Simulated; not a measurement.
# Ni2Sc2N4, PBE: a self-consistent calculation at fixed positions

Program: an electronic-structure code (development build), plane waves with its own PAW datasets. The cell is a known structure type with other elements put in, then strained and with its atoms displaced. It was generated, and needn't be a real material.

## Input

Lengths are in Å, energies in eV and positions fractional. Keys for the starting density, mixing and convergence are left out.

```yaml
crystal:
  lattice:
    - [1.557748, 2.674493, -0.006981]
    - [-1.536745, 2.662367, -0.01044]
    - [0.013252, -0.038533, 11.822402]
  atoms:
    - { symbol: Ni, position: [0.334068, 0.359409, 0.257149] }
    - { symbol: Ni, position: [0.676983, 0.624248, 0.754913] }
    - { symbol: Sc, position: [0.997603, 0.000897, 0.997031] }
    - { symbol: Sc, position: [0.020236, 0.959001, 0.50946] }
    - { symbol: "N", position: [0.335107, 0.349764, 0.091525] }
    - { symbol: "N", position: [0.612161, 0.737569, 0.5874] }
    - { symbol: "N", position: [0.313981, 0.345755, 0.409273] }
    - { symbol: "N", position: [0.676206, 0.646371, 0.921969] }
kpoints:
  mp_grid: { grid: [7, 7, 2], shift: [0.0, 0.0, 0.0] }
magnetization:
  spin_polarized: false
scf:
  occupations: { method: fermi_dirac }
  lower_state_search: "off"
hamiltonian:
  pseudopotentials: { kind: paw }
  xc: pbe
basis:
  ecutwfc: 420
```

## Result

- Free energy: -17485.8650 eV per cell, -2185.7331 eV per atom (its zero depends on the PAW datasets)
- Energy extrapolated to zero smearing: -17485.7255 eV per cell
- Valence electrons: 78
- k-points at the start of the run: 50
- Spin: not polarised

Electrons near each atom are the smooth valence density's integral over a sphere (radii in Å: Ni 1.38, Sc 1.40, N 1.02). The spheres may overlap, only waves up to 11 Å⁻¹ are summed, and the values aren't ionic charges.

| Atom | Electrons |
|---|---|
| Ni 1 | 17.70 |
| Ni 2 | 17.39 |
| Sc 3 | 10.76 |
| Sc 4 | 10.79 |
| N 5 | 4.77 |
| N 6 | 4.94 |
| N 7 | 4.84 |
| N 8 | 4.92 |

Long-wave Fourier components of the smooth valence density, as its integral over the cell times exp(-iG·r), in electrons:

| h k l | d, Å | Re | Im |
|---|---|---|---|
| 0 0 1 | 11.822 | -0.10 | 0.39 |
| 0 0 2 | 5.911 | -6.02 | 1.44 |
| 0 0 3 | 3.941 | 1.40 | 1.85 |
| 0 0 4 | 2.955 | 31.3 | -4.67 |
| 1 0 0 | 2.686 | -7.13 | -0.90 |
| 1 1 0 | 2.668 | -3.07 | 0.74 |
| 0 1 0 | 2.668 | -11.4 | 1.15 |
| 1 0 -1 | 2.620 | 27.9 | 1.73 |
| 1 0 1 | 2.619 | -26.6 | 3.32 |
| 1 1 -1 | 2.607 | -28.1 | -2.47 |
| 0 1 -1 | 2.605 | 22.7 | -1.52 |
| 0 1 1 | 2.599 | -25.1 | -0.83 |
| 1 1 1 | 2.599 | 29.7 | -0.93 |
| 1 0 -2 | 2.447 | 19.2 | -0.71 |

This state isn't known to be the ground state.
